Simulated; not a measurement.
# N2Ba4H2, a composed functional: a self-consistent calculation at fixed positions

Program: an electronic-structure code (development build), plane waves with its own PAW datasets. The cell is strained, with displaced atoms. It was generated, and needn't be a real material.

## Input

Lengths are in Å, energies in eV and positions fractional. Keys for the starting density, mixing and convergence are left out.

```yaml
crystal:
  lattice:
    - [5.943471, 3.413855, -0.024818]
    - [-1.977869, 3.408161, 0.025714]
    - [-0.044513, -2.247424, 6.766179]
  atoms:
    - { symbol: "N", position: [0.263948, 0.721084, 0.504345] }
    - { symbol: "N", position: [0.744359, 0.201348, 0.507818] }
    - { symbol: Ba, position: [0.138968, 0.364916, 0.743522] }
    - { symbol: Ba, position: [0.604755, 0.845284, 0.702068] }
    - { symbol: Ba, position: [0.39834, 0.136661, 0.299085] }
    - { symbol: Ba, position: [0.85416, 0.619776, 0.244507] }
    - { symbol: H, position: [0.008826, 0.003125, 0.995883] }
    - { symbol: H, position: [0.499651, 0.526882, 0.996405] }
kpoints:
  mp_grid: { grid: [2, 3, 2], shift: [0, 0, 0] }
magnetization:
  spin_polarized: false
scf:
  occupations: { method: fermi_dirac }
hamiltonian:
  pseudopotentials: { kind: paw }
  xc:
    exchange: pbe
    correlation: pbe
    exx: [{ coeff: 0.24, omega: 0.979 }, { coeff: 0.08 }]
basis:
  ecutwfc: 420
```

## Result

The hybrid ran on the mesh above. Its free energy and density were then corrected to a 3×5×3 mesh, by adding the change that a PBE run showed between the two meshes.

- Free energy: -24616.3233 eV per cell, -3077.0404 eV per atom (its zero depends on the PAW datasets)
- Valence electrons: 52
- k-points at the start of the run: 8
- Spin: not polarised

Electrons near each atom are the smooth valence density's integral over a sphere (radii in Å: N 1.02, Ba 1.40, H 0.66). The spheres may overlap, only waves up to 11 Å⁻¹ are summed, and the values aren't ionic charges.

| Atom | Electrons |
|---|---|
| N 1 | 4.70 |
| N 2 | 4.70 |
| Ba 3 | 7.40 |
| Ba 4 | 7.53 |
| Ba 5 | 7.49 |
| Ba 6 | 7.38 |
| H 7 | 0.62 |
| H 8 | 0.63 |

Long-wave Fourier components of the smooth valence density, as its integral over the cell times exp(-iG·r), in electrons:

| h k l | d, Å | Re | Im |
|---|---|---|---|
| 0 0 1 | 6.774 | -12.7 | 0.48 |
| 1 0 0 | 6.751 | -3.32 | 0.28 |
| 1 0 -1 | 5.259 | 1.22 | 0.04 |
| 1 0 1 | 4.415 | 5.45 | 0.50 |
| 0 1 0 | 3.797 | -0.28 | 0.29 |
| 0 1 -1 | 3.770 | -1.92 | 0.23 |
| 0 0 2 | 3.387 | -5.70 | -1.08 |
| 1 -1 0 | 3.383 | -4.85 | 2.28 |
| 2 0 0 | 3.375 | -5.59 | 0.18 |
| 1 1 -1 | 3.358 | -4.67 | -2.22 |
| 1 0 -2 | 3.262 | -3.01 | 0.17 |
| 2 0 -1 | 3.254 | -6.34 | -0.16 |
| 1 1 0 | 3.240 | -6.30 | 0.51 |
| 1 -1 1 | 3.229 | -6.26 | -1.69 |

This state isn't known to be the ground state.
